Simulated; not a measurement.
# Pr4Pb2Zn9, a composed functional: a self-consistent calculation at fixed positions

Program: an electronic-structure code (development build), plane waves with its own PAW datasets. The cell is a crystal's, with a point defect. It was generated, and needn't be a real material.

## Input

Lengths are in Å, energies in eV and positions fractional. Keys for the starting density, mixing and convergence are left out.

```yaml
crystal:
  lattice:
    - [4.522998, 0.01632, -0.002279]
    - [2.231093, -8.405209, 0.018031]
    - [0.004658, 0.021033, -9.129935]
  atoms:
    - { symbol: Pr, position: [0.793437, 0.421558, 0.755529] }
    - { symbol: Pr, position: [0.217474, 0.58878, 0.246489] }
    - { symbol: Pr, position: [0.033868, 0.986368, 0.005501] }
    - { symbol: Pr, position: [0.030303, 0.004802, 0.509823] }
    - { symbol: Pb, position: [0.45956, 0.093221, 0.735982] }
    - { symbol: Pb, position: [0.566096, 0.899508, 0.246557] }
    - { symbol: Zn, position: [0.213439, 0.633798, 0.864267] }
    - { symbol: Zn, position: [0.79555, 0.363363, 0.400105] }
    - { symbol: Zn, position: [0.833598, 0.35823, 0.088946] }
    - { symbol: Zn, position: [0.235112, 0.607965, 0.614984] }
    - { symbol: Zn, position: [0.347981, 0.287431, 0.97784] }
    - { symbol: Zn, position: [0.633247, 0.675649, 0.504035] }
    - { symbol: Zn, position: [0.656633, 0.692771, 0.02091] }
    - { symbol: Zn, position: [0.288706, 0.313406, 0.522608] }
    - { symbol: Zn, position: [0.613488, 0.793912, 0.750848] }
kpoints:
  mp_grid: { grid: [4, 2, 2], shift: [0.0, 0.0, 0.0] }
magnetization:
  spin_polarized: false
scf:
  occupations: { method: fermi_dirac }
  lower_state_search: "off"
hamiltonian:
  pseudopotentials: { kind: paw }
  xc: { exchange: slater, correlation: lda }
basis:
  ecutwfc: 420
```

## Result

- Free energy: -79429.9751 eV per cell, -5295.3317 eV per atom (its zero depends on the PAW datasets)
- Energy extrapolated to zero smearing: -79428.9932 eV per cell
- Valence electrons: 188
- k-points at the start of the run: 12
- Spin: not polarised

Electrons near each atom are the smooth valence density's integral over a sphere (radii in Å: Pr 1.40, Pb 1.40, Zn 1.40). The spheres may overlap, only waves up to 11 Å⁻¹ are summed, and the values aren't ionic charges.

| Atom | Electrons |
|---|---|
| Pr 1 | 10.45 |
| Pr 2 | 10.35 |
| Pr 3 | 10.37 |
| Pr 4 | 10.38 |
| Pb 5 | 12.32 |
| Pb 6 | 12.21 |
| Zn 7 | 11.38 |
| Zn 8 | 11.22 |
| Zn 9 | 11.24 |
| Zn 10 | 11.53 |
| Zn 11 | 11.26 |
| Zn 12 | 11.38 |
| Zn 13 | 11.33 |
| Zn 14 | 11.33 |
| Zn 15 | 11.38 |

Long-wave Fourier components of the smooth valence density, as its integral over the cell times exp(-iG·r), in electrons:

| h k l | d, Å | Re | Im |
|---|---|---|---|
| 0 0 1 | 9.130 | -0.83 | 17.1 |
| 0 1 0 | 8.413 | -20.2 | 10.1 |
| 0 1 -1 | 6.201 | 5.63 | 2.17 |
| 0 1 1 | 6.173 | 0.62 | 0.79 |
| 0 0 2 | 4.565 | 15.8 | -6.34 |
| 1 0 0 | 4.376 | -15.8 | 1.04 |
| 1 1 0 | 4.360 | -10.6 | -12.8 |
| 0 2 0 | 4.207 | -8.80 | 2.85 |
| 0 1 -2 | 4.020 | -9.23 | -14.4 |
| 0 1 2 | 4.005 | -5.99 | -17.1 |
| 1 0 1 | 3.949 | 12.9 | -6.28 |
| 1 0 -1 | 3.943 | -10.3 | 12.6 |
| 1 1 -1 | 3.935 | 6.88 | 8.01 |
| 1 1 1 | 3.934 | -10.1 | -5.91 |

This state isn't known to be the ground state.
